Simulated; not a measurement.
# Sb2Ni2Sr, PBE: a self-consistent calculation at fixed positions

Program: an electronic-structure code (development build), plane waves with its own PAW datasets. The cell is a crystal's, with a point defect. It was generated, and needn't be a real material.

## Input

Lengths are in Å, energies in eV and positions fractional. Keys for the starting density, mixing and convergence are left out.

```yaml
crystal:
  lattice:
    - [0.00816, 4.516086, 0.022664]
    - [4.506646, 0.00816, 0.097249]
    - [2.139923, 2.234744, -5.168361]
  atoms:
    - { symbol: Sb, position: [0.819463, 0.21213, 0.517655] }
    - { symbol: Ni, position: [0.170685, 0.78706, 0.505603] }
    - { symbol: Sr, position: [0.018513, 0.045437, 0.947144] }
    - { symbol: Ni, position: [0.389533, 0.355034, 0.260626] }
    - { symbol: Sb, position: [0.652673, 0.631721, 0.796567] }
kpoints:
  mp_grid: { grid: [4, 4, 4], shift: [0.5, 0.5, 0.0] }
magnetization:
  spin_polarized: false
scf:
  occupations: { method: fermi_dirac }
  lower_state_search: "off"
hamiltonian:
  pseudopotentials: { kind: paw }
  xc: pbe
basis:
  ecutwfc: 420
```

## Result

- Free energy: -28191.7712 eV per cell, -5638.3542 eV per atom (its zero depends on the PAW datasets)
- Energy extrapolated to zero smearing: -28191.7109 eV per cell
- Valence electrons: 76
- k-points at the start of the run: 32
- Spin: not polarised

Electrons near each atom are the smooth valence density's integral over a sphere (radii in Å: Sb 1.40, Ni 1.38, Sr 1.40). The spheres may overlap, only waves up to 11 Å⁻¹ are summed, and the values aren't ionic charges.

| Atom | Electrons |
|---|---|
| Sb 1 | 13.45 |
| Ni 2 | 17.75 |
| Sr 3 | 8.14 |
| Ni 4 | 17.65 |
| Sb 5 | 13.55 |

Long-wave Fourier components of the smooth valence density, as the integral over the cell of the density times exp(-iG·r), in electrons:

| h k l | d, Å | Re | Im |
|---|---|---|---|
| 0 0 1 | 5.224 | -19.0 | -0.18 |
| 0 1 0 | 4.203 | -4.69 | -1.60 |
| 1 0 0 | 4.161 | 0.14 | -5.10 |
| 1 0 1 | 4.130 | -26.0 | 14.8 |
| 0 1 1 | 4.071 | -20.6 | 1.79 |
| 1 1 1 | 3.194 | 4.51 | -5.72 |
| 1 -1 0 | 3.183 | 10.1 | -7.00 |
| 0 1 -1 | 2.816 | 13.2 | -7.64 |
| 1 1 0 | 2.773 | 22.4 | 5.20 |
| 1 0 -1 | 2.772 | 8.55 | -1.42 |
| 1 -1 1 | 2.748 | 19.1 | -0.45 |
| 1 0 2 | 2.744 | 25.1 | -4.49 |
| 0 1 2 | 2.698 | 18.2 | 6.73 |
| 1 -1 -1 | 2.690 | 23.2 | 8.85 |

This state isn't known to be the ground state. Spin polarisation was switched off, and a magnetic state may lie much lower.
